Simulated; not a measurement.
# Rb2Li2Cr2O8, PBE: a self-consistent calculation at fixed positions

Program: an electronic-structure code (development build), plane waves with its own PAW datasets. The cell matches entry 2100904 of the Crystallography Open Database, at 0.972 times its volume per atom.

## Input

Lengths are in Å, energies in eV and positions fractional. Keys for the starting density, mixing and convergence are left out.

```yaml
crystal:
  lattice:
    - [5.387471, 0.0, 0.0]
    - [-2.693736, 4.665691, 0.0]
    - [0.0, 0.0, 9.074887]
  atoms:
    - { symbol: Rb, position: [0.0, 0.0, 0.0] }
    - { symbol: Rb, position: [0.0, 0.0, 0.5] }
    - { symbol: Li, position: [0.3333, 0.6667, 0.183] }
    - { symbol: Li, position: [0.6667, 0.3333, 0.683] }
    - { symbol: Cr, position: [0.3333, 0.6667, 0.7931] }
    - { symbol: Cr, position: [0.6667, 0.3333, 0.2931] }
    - { symbol: O, position: [0.3333, 0.6667, 0.9706] }
    - { symbol: O, position: [0.6667, 0.3333, 0.4706] }
    - { symbol: O, position: [0.3951, 0.3567, 0.2357] }
    - { symbol: O, position: [0.6433, 0.0384, 0.2357] }
    - { symbol: O, position: [0.9616, 0.6049, 0.2357] }
    - { symbol: O, position: [0.3567, 0.3951, 0.7357] }
    - { symbol: O, position: [0.0384, 0.6433, 0.7357] }
    - { symbol: O, position: [0.6049, 0.9616, 0.7357] }
kpoints:
  mp_grid: { grid: [4, 4, 2], shift: [0.0, 0.0, 0.5] }
magnetization:
  spin_polarized: false
scf:
  occupations: { method: fermi_dirac }
  lower_state_search: "off"
hamiltonian:
  pseudopotentials: { kind: paw }
  xc: pbe
basis:
  ecutwfc: 420
```

## Result

- Free energy: -18247.9803 eV per cell, -1303.4272 eV per atom (its zero depends on the PAW datasets)
- Energy extrapolated to zero smearing: -18247.9803 eV per cell
- Valence electrons: 100
- k-points at the start of the run: 10
- Spin: not polarised

Electrons near each atom are the smooth valence density's integral over a sphere (radii in Å: Rb 1.40, Li 1.40, Cr 1.40, O 0.95). The spheres may overlap, only waves up to 11 Å⁻¹ are summed, and the values aren't ionic charges.

| Atom | Electrons |
|---|---|
| Rb 1 | 7.46 |
| Rb 2 | 7.46 |
| Li 3 | 3.77 |
| Li 4 | 3.77 |
| Cr 5 | 17.44 |
| Cr 6 | 17.44 |
| O 7 | 5.75 |
| O 8 | 5.75 |
| O 9 | 5.75 |
| O 10 | 5.75 |
| O 11 | 5.75 |
| O 12 | 5.75 |
| O 13 | 5.75 |
| O 14 | 5.75 |

Long-wave Fourier components of the smooth valence density, as its integral over the cell times exp(-iG·r), in electrons:

| h k l | d, Å | Re | Im |
|---|---|---|---|
| 0 1 0 | 4.666 | -11.3 | 0.00 |
| 1 0 0 | 4.666 | -11.3 | 0.00 |
| 1 -1 0 | 4.666 | -11.3 | 0.00 |
| 0 0 2 | 4.537 | -31.8 | 6.27 |
| 0 1 1 | 4.149 | -20.6 | 15.1 |
| 0 1 -1 | 4.149 | 20.6 | 15.1 |
| 1 0 1 | 4.149 | 20.6 | -15.1 |
| 1 0 -1 | 4.149 | -20.6 | -15.1 |
| 1 -1 1 | 4.149 | -20.6 | 15.1 |
| 1 -1 -1 | 4.149 | 20.6 | 15.1 |
| 0 1 2 | 3.253 | 18.4 | -4.45 |
| 0 1 -2 | 3.253 | 18.4 | 4.45 |
| 1 0 2 | 3.253 | 18.4 | -4.45 |
| 1 0 -2 | 3.253 | 18.4 | 4.45 |

This state isn't known to be the ground state.
